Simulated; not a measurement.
# UO2F2, PBE: a self-consistent calculation at fixed positions

Program: an electronic-structure code (development build), plane waves with its own PAW datasets. The cell matches entry 9009152 of the Crystallography Open Database, at 1.000 times its volume per atom.

## Input

Lengths are in Å, energies in eV and positions fractional. Keys for the starting density, mixing and convergence are left out.

```yaml
crystal:
  lattice:
    - [2.103, 1.21417, 5.23067]
    - [-2.103, 1.21417, 5.23067]
    - [0.0, -2.42834, 5.23067]
  atoms:
    - { symbol: U, position: [0.0, 0.0, 0.0] }
    - { symbol: O, position: [0.122, 0.122, 0.122] }
    - { symbol: O, position: [0.878, 0.878, 0.878] }
    - { symbol: F, position: [0.294, 0.294, 0.294] }
    - { symbol: F, position: [0.706, 0.706, 0.706] }
kpoints:
  mp_grid: { grid: [5, 5, 5], shift: [0.0, 0.0, 0.0] }
magnetization:
  spin_polarized: false
scf:
  occupations: { method: fermi_dirac }
  lower_state_search: "off"
hamiltonian:
  pseudopotentials: { kind: paw }
  xc: pbe
basis:
  ecutwfc: 420
```

## Result

- Free energy: -16846.2597 eV per cell, -3369.2519 eV per atom (its zero depends on the PAW datasets)
- Energy extrapolated to zero smearing: -16846.2589 eV per cell
- Valence electrons: 40
- k-points at the start of the run: 19
- Spin: not polarised

Electrons near each atom are the smooth valence density's integral over a sphere (radii in Å: U 1.40, O 0.95, F 0.96). The spheres may overlap, only waves up to 11 Å⁻¹ are summed, and the values aren't ionic charges.

| Atom | Electrons |
|---|---|
| U 1 | 11.31 |
| O 2 | 5.60 |
| O 3 | 5.60 |
| F 4 | 6.68 |
| F 5 | 6.68 |

Long-wave Fourier components of the smooth valence density, as the integral over the cell of the density times exp(-iG·r), in electrons:

| h k l | d, Å | Re | Im |
|---|---|---|---|
| 1 1 1 | 5.231 | 11.7 | 0.00 |
| 1 0 0 | 3.548 | 10.7 | 0.00 |
| 0 0 1 | 3.548 | 10.7 | 0.00 |
| 0 1 0 | 3.548 | 10.7 | 0.00 |
| 1 0 1 | 3.304 | -3.10 | 0.00 |
| 0 1 1 | 3.304 | -3.10 | 0.00 |
| 1 1 0 | 3.304 | -3.10 | 0.00 |
| 2 1 1 | 2.669 | 0.84 | 0.00 |
| 1 1 2 | 2.669 | 0.84 | 0.00 |
| 1 2 1 | 2.669 | 0.84 | 0.00 |
| 2 2 2 | 2.615 | 3.89 | 0.00 |
| 2 1 2 | 2.378 | -11.7 | 0.00 |
| 1 2 2 | 2.378 | -11.7 | 0.00 |
| 2 2 1 | 2.378 | -11.7 | 0.00 |

This state isn't known to be the ground state.
